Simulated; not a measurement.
# Au2Pd4Cu2Sr2Si2H2Ga2, a composed functional: a self-consistent calculation at fixed positions

Program: an electronic-structure code (development build), plane waves with its own PAW datasets. The cell is a stack of two films. It was generated, and needn't be a real material.

## Input

Lengths are in Å, energies in eV and positions fractional. Keys for the starting density, mixing and convergence are left out.

```yaml
crystal:
  lattice:
    - [4.501578, -0.071303, -0.039268]
    - [0.091728, -5.677987, 0.020824]
    - [-0.107586, -0.044349, 12.044401]
  atoms:
    - { symbol: Au, position: [0.267547, 0.579771, 0.108135] }
    - { symbol: Au, position: [0.796022, 0.074948, 0.306796] }
    - { symbol: Pd, position: [0.802665, 0.818539, 0.090573] }
    - { symbol: Pd, position: [0.30285, 0.31951, 0.304976] }
    - { symbol: Pd, position: [0.746502, 0.340639, 0.103502] }
    - { symbol: Pd, position: [0.272662, 0.848747, 0.300905] }
    - { symbol: Cu, position: [0.299388, 0.081687, 0.099138] }
    - { symbol: Cu, position: [0.782199, 0.576398, 0.291096] }
    - { symbol: Sr, position: [0.720122, 0.607845, 0.549295] }
    - { symbol: Sr, position: [0.212108, 0.5918, 0.835133] }
    - { symbol: Si, position: [0.208284, 0.048921, 0.456603] }
    - { symbol: Si, position: [0.712599, 0.04232, 0.742002] }
    - { symbol: H, position: [0.187335, 0.533115, 0.639469] }
    - { symbol: H, position: [0.696553, 0.545395, 0.916939] }
    - { symbol: Ga, position: [0.185609, 0.19638, 0.64375] }
    - { symbol: Ga, position: [0.699884, 0.190323, 0.929613] }
kpoints:
  mp_grid: { grid: [4, 3, 2], shift: [0.0, 0.0, 0.5] }
magnetization:
  spin_polarized: false
scf:
  occupations: { method: fermi_dirac, width: 0.1284 }
  lower_state_search: "off"
hamiltonian:
  pseudopotentials: { kind: paw }
  xc: { exchange: { b88: 0.33, slater: 0.67 }, correlation: lyp }
basis:
  ecutwfc: 420
```

## Result

- Free energy: -81912.5971 eV per cell, -5119.5373 eV per atom (its zero depends on the PAW datasets)
- Energy extrapolated to zero smearing: -81912.4411 eV per cell
- Valence electrons: 204
- k-points at the start of the run: 12
- Spin: not polarised

Electrons near each atom are the smooth valence density's integral over a sphere (radii in Å: Au 1.40, Pd 1.40, Cu 1.40, Sr 1.40, Si 1.40, H 0.66, Ga 1.40). The spheres may overlap, only waves up to 11 Å⁻¹ are summed, and the values aren't ionic charges.

| Atom | Electrons |
|---|---|
| Au 1 | 18.02 |
| Au 2 | 18.00 |
| Pd 3 | 17.29 |
| Pd 4 | 17.42 |
| Pd 5 | 17.50 |
| Pd 6 | 17.54 |
| Cu 7 | 18.41 |
| Cu 8 | 18.46 |
| Sr 9 | 7.99 |
| Sr 10 | 8.03 |
| Si 11 | 3.53 |
| Si 12 | 3.09 |
| H 13 | 0.63 |
| H 14 | 0.58 |
| Ga 15 | 12.07 |
| Ga 16 | 12.15 |

Long-wave Fourier components of the smooth valence density, as its integral over the cell times exp(-iG·r), in electrons:

| h k l | d, Å | Re | Im |
|---|---|---|---|
| 0 0 1 | 12.043 | 31.4 | -80.6 |
| 0 0 2 | 6.021 | -25.8 | -22.5 |
| 0 1 0 | 5.676 | -0.07 | -14.3 |
| 0 1 1 | 5.149 | 6.88 | -3.19 |
| 0 1 -1 | 5.119 | -8.05 | -1.63 |
| 1 0 0 | 4.499 | -0.17 | 0.56 |
| 1 0 -1 | 4.240 | -10.9 | 4.74 |
| 1 0 1 | 4.190 | -1.80 | 10.9 |
| 0 1 2 | 4.146 | 1.42 | 0.07 |
| 0 1 -2 | 4.114 | 4.02 | -4.02 |
| 0 0 3 | 4.014 | 31.2 | -4.39 |
| 1 0 -2 | 3.635 | 7.42 | 13.0 |
| 1 1 0 | 3.582 | -3.22 | 0.27 |
| 1 0 2 | 3.574 | -16.9 | 8.54 |

This state isn't known to be the ground state.
